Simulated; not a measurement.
# Te4K4Na4, r2SCAN: a self-consistent calculation at fixed positions

Program: an electronic-structure code (development build), plane waves with its own PAW datasets. The cell is strained, with displaced atoms. It was generated, and needn't be a real material.

## Input

Lengths are in Å, energies in eV and positions fractional. Keys for the starting density, mixing and convergence are left out.

```yaml
crystal:
  lattice:
    - [8.425722, 0.043489, 0.192594]
    - [0.026203, 4.949133, 0.084295]
    - [0.209411, 0.152122, 9.37399]
  atoms:
    - { symbol: Te, position: [0.280701, 0.209793, 0.909046] }
    - { symbol: Te, position: [0.204551, 0.765055, 0.42106] }
    - { symbol: Te, position: [0.779217, 0.222522, 0.604791] }
    - { symbol: Te, position: [0.673757, 0.767409, 0.085987] }
    - { symbol: K, position: [0.011038, 0.158096, 0.143514] }
    - { symbol: K, position: [0.516308, 0.707763, 0.654082] }
    - { symbol: K, position: [0.502199, 0.200964, 0.301496] }
    - { symbol: K, position: [0.050858, 0.729143, 0.827502] }
    - { symbol: Na, position: [0.165455, 0.261015, 0.596853] }
    - { symbol: Na, position: [0.338551, 0.660038, 0.076784] }
    - { symbol: Na, position: [0.681724, 0.293706, 0.898507] }
    - { symbol: Na, position: [0.84807, 0.763031, 0.454992] }
kpoints:
  mp_grid: { grid: [2, 4, 2], shift: [0.0, 0.5, 0.0] }
magnetization:
  spin_polarized: false
scf:
  occupations: { method: gaussian, width: 0.2671 }
  lower_state_search: "off"
hamiltonian:
  pseudopotentials: { kind: paw }
  xc: r2scan
basis:
  ecutwfc: 500
```

## Result

- Free energy: -40116.4657 eV per cell, -3343.0388 eV per atom (its zero depends on the PAW datasets)
- Energy extrapolated to zero smearing: -40116.4657 eV per cell
- Valence electrons: 136
- k-points at the start of the run: 8
- Spin: not polarised

Electrons near each atom are the smooth valence density's integral over a sphere (radii in Å: Te 1.40, K 1.40, Na 1.40). The spheres may overlap, only waves up to 11 Å⁻¹ are summed, and the values aren't ionic charges.

| Atom | Electrons |
|---|---|
| Te 1 | 14.26 |
| Te 2 | 14.20 |
| Te 3 | 14.25 |
| Te 4 | 14.20 |
| K 5 | 7.85 |
| K 6 | 7.85 |
| K 7 | 7.84 |
| K 8 | 7.86 |
| Na 9 | 8.29 |
| Na 10 | 8.34 |
| Na 11 | 8.31 |
| Na 12 | 8.33 |

Long-wave Fourier components of the smooth valence density, as the integral over the cell of the density times exp(-iG·r), in electrons:

| h k l | d, Å | Re | Im |
|---|---|---|---|
| 0 0 1 | 9.363 | 1.31 | 5.89 |
| 1 0 0 | 8.419 | -2.06 | -3.06 |
| 1 0 1 | 6.405 | -14.9 | 1.39 |
| 1 0 -1 | 6.125 | -11.6 | -6.58 |
| 0 1 0 | 4.947 | 5.21 | 0.66 |
| 0 0 2 | 4.681 | 24.1 | -6.57 |
| 0 1 1 | 4.435 | 16.6 | -8.86 |
| 0 1 -1 | 4.316 | -20.7 | 0.99 |
| 1 1 0 | 4.283 | 6.58 | 0.20 |
| 1 -1 0 | 4.248 | 3.42 | 2.80 |
| 2 0 0 | 4.210 | -29.9 | -12.2 |
| 1 0 2 | 4.172 | 25.5 | 2.40 |
| 1 0 -2 | 4.016 | -18.5 | -4.42 |
| 1 1 1 | 3.973 | -10.2 | -4.99 |

This state isn't known to be the ground state.
